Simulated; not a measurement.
# Br2Rb2Cl, PBE with spin-orbit coupling: a self-consistent calculation at fixed positions

Program: an electronic-structure code (development build), plane waves with its own PAW datasets. The cell is a crystal's, with a point defect. It was generated, and needn't be a real material.

## Input

Lengths are in Å, energies in eV and positions fractional. Keys for the starting density, mixing and convergence are left out.

```yaml
crystal:
  lattice:
    - [-3.177272, 0.040098, 3.249953]
    - [3.204808, -0.080122, 3.277489]
    - [-0.12022, 6.521105, -0.040023]
  atoms:
    - { symbol: Br, position: [0.006652, 0.995357, 0.999876] }
    - { symbol: Br, position: [0.49448, 0.509985, 0.501463] }
    - { symbol: Rb, position: [0.006539, 0.992285, 0.495155] }
    - { symbol: Rb, position: [0.502487, 0.502189, 0.995777] }
    - { symbol: Cl, position: [0.427035, 0.019044, 0.772594] }
kpoints:
  mp_grid: { grid: [4, 4, 3], shift: [0.5, 0.0, 0.5] }
magnetization:
  noncollinear: true
  spin_orbit: true
scf:
  occupations: { method: fermi_dirac }
hamiltonian:
  pseudopotentials: { kind: paw_fr }
  xc: pbe
basis:
  ecutwfc: 420
```

## Result

- Free energy: -13185.8649 eV per cell, -2637.1730 eV per atom (its zero depends on the PAW datasets)
- Energy extrapolated to zero smearing: -13185.8093 eV per cell
- Valence electrons: 39
- k-points at the start of the run: 24
- Spin: spinor wavefunctions, with every site's spin moment under 0.01 μB

Electrons near each atom are the smooth valence density's integral over a sphere (radii in Å: Br 1.40, Rb 1.40, Cl 1.28). The spheres may overlap, only waves up to 11 Å⁻¹ are summed, and the values aren't ionic charges.

| Atom | Electrons |
|---|---|
| Br 1 | 6.15 |
| Br 2 | 6.16 |
| Rb 3 | 7.57 |
| Rb 4 | 7.59 |
| Cl 5 | 6.37 |

Long-wave Fourier components of the smooth valence density, as its integral over the cell times exp(-iG·r), in electrons:

| h k l | d, Å | Re | Im |
|---|---|---|---|
| 0 0 1 | 6.517 | 0.76 | 6.05 |
| 0 1 0 | 4.581 | 5.13 | 0.20 |
| 1 0 0 | 4.543 | -4.84 | -2.82 |
| 0 1 -1 | 3.811 | -2.48 | -4.59 |
| 1 0 1 | 3.759 | -1.20 | -4.39 |
| 1 0 -1 | 3.696 | -5.10 | 4.36 |
| 0 1 1 | 3.687 | -1.43 | 3.69 |
| 1 1 0 | 3.264 | 12.3 | -1.53 |
| 0 0 2 | 3.259 | 12.1 | 1.59 |
| 1 -1 0 | 3.189 | 12.3 | -2.41 |
| 1 1 -1 | 2.932 | -1.59 | 2.99 |
| 1 -1 1 | 2.908 | 1.37 | -3.15 |
| 1 1 1 | 2.904 | 0.59 | -3.41 |
| 1 -1 -1 | 2.824 | -2.12 | 2.37 |

A later search on this cell and these settings reached a state 4.4 meV per atom lower, so the state above isn't the ground state.
